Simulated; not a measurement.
# Te4Ce2, r2SCAN: a self-consistent calculation at fixed positions

Program: an electronic-structure code (development build), plane waves with its own PAW datasets. The cell is strained, with displaced atoms. It was generated, and needn't be a real material.

## Input

Lengths are in Å, energies in eV and positions fractional. Keys for the starting density, mixing and convergence are left out.

```yaml
crystal:
  lattice:
    - [4.452526, -0.04313, 0.010981]
    - [-0.04313, 4.441648, -0.011537]
    - [0.022157, -0.023279, 8.992319]
  atoms:
    - { symbol: Te, position: [0.990737, 0.002221, 0.99447] }
    - { symbol: Te, position: [0.478333, 0.511862, 0.004986] }
    - { symbol: Te, position: [0.509371, 0.999674, 0.630566] }
    - { symbol: Te, position: [0.013057, 0.511255, 0.371552] }
    - { symbol: Ce, position: [0.501588, 0.987263, 0.258009] }
    - { symbol: Ce, position: [0.991003, 0.492461, 0.737333] }
kpoints:
  mp_grid: { grid: [4, 4, 2], shift: [0.0, 0.5, 0.0] }
magnetization:
  spin_polarized: false
scf:
  occupations: { method: gaussian, width: 0.0472 }
  lower_state_search: standard
hamiltonian:
  pseudopotentials: { kind: paw }
  xc: r2scan
basis:
  ecutwfc: 500
```

## Result

- Free energy: -41166.6617 eV per cell, -6861.1103 eV per atom (its zero depends on the PAW datasets)
- Energy extrapolated to zero smearing: -41166.6548 eV per cell
- Valence electrons: 88
- k-points at the start of the run: 16
- Spin: not polarised

Electrons near each atom are the smooth valence density's integral over a sphere (radii in Å: Te 1.40, Ce 1.40). The spheres may overlap, only waves up to 11 Å⁻¹ are summed, and the values aren't ionic charges.

| Atom | Electrons |
|---|---|
| Te 1 | 14.21 |
| Te 2 | 14.21 |
| Te 3 | 14.22 |
| Te 4 | 14.22 |
| Ce 5 | 9.26 |
| Ce 6 | 9.26 |

Long-wave Fourier components of the smooth valence density, as its integral over the cell times exp(-iG·r), in electrons:

| h k l | d, Å | Re | Im |
|---|---|---|---|
| 0 0 1 | 8.992 | 7.90 | 0.17 |
| 0 0 2 | 4.496 | 8.40 | -0.34 |
| 1 0 0 | 4.452 | 0.06 | -0.73 |
| 0 1 0 | 4.441 | 0.05 | 1.88 |
| 1 0 1 | 3.997 | -1.80 | -3.58 |
| 0 1 -1 | 3.990 | -1.15 | -4.32 |
| 1 0 -1 | 3.982 | 1.37 | 2.14 |
| 0 1 1 | 3.974 | 1.79 | 4.55 |
| 1 -1 0 | 3.175 | -10.2 | 3.91 |
| 1 0 2 | 3.171 | 1.70 | 18.7 |
| 0 1 -2 | 3.168 | 0.43 | 17.6 |
| 1 0 -2 | 3.156 | -0.94 | -20.8 |
| 0 1 2 | 3.151 | -0.96 | -16.8 |
| 1 1 0 | 3.114 | -9.47 | 2.21 |

This state isn't known to be the ground state.
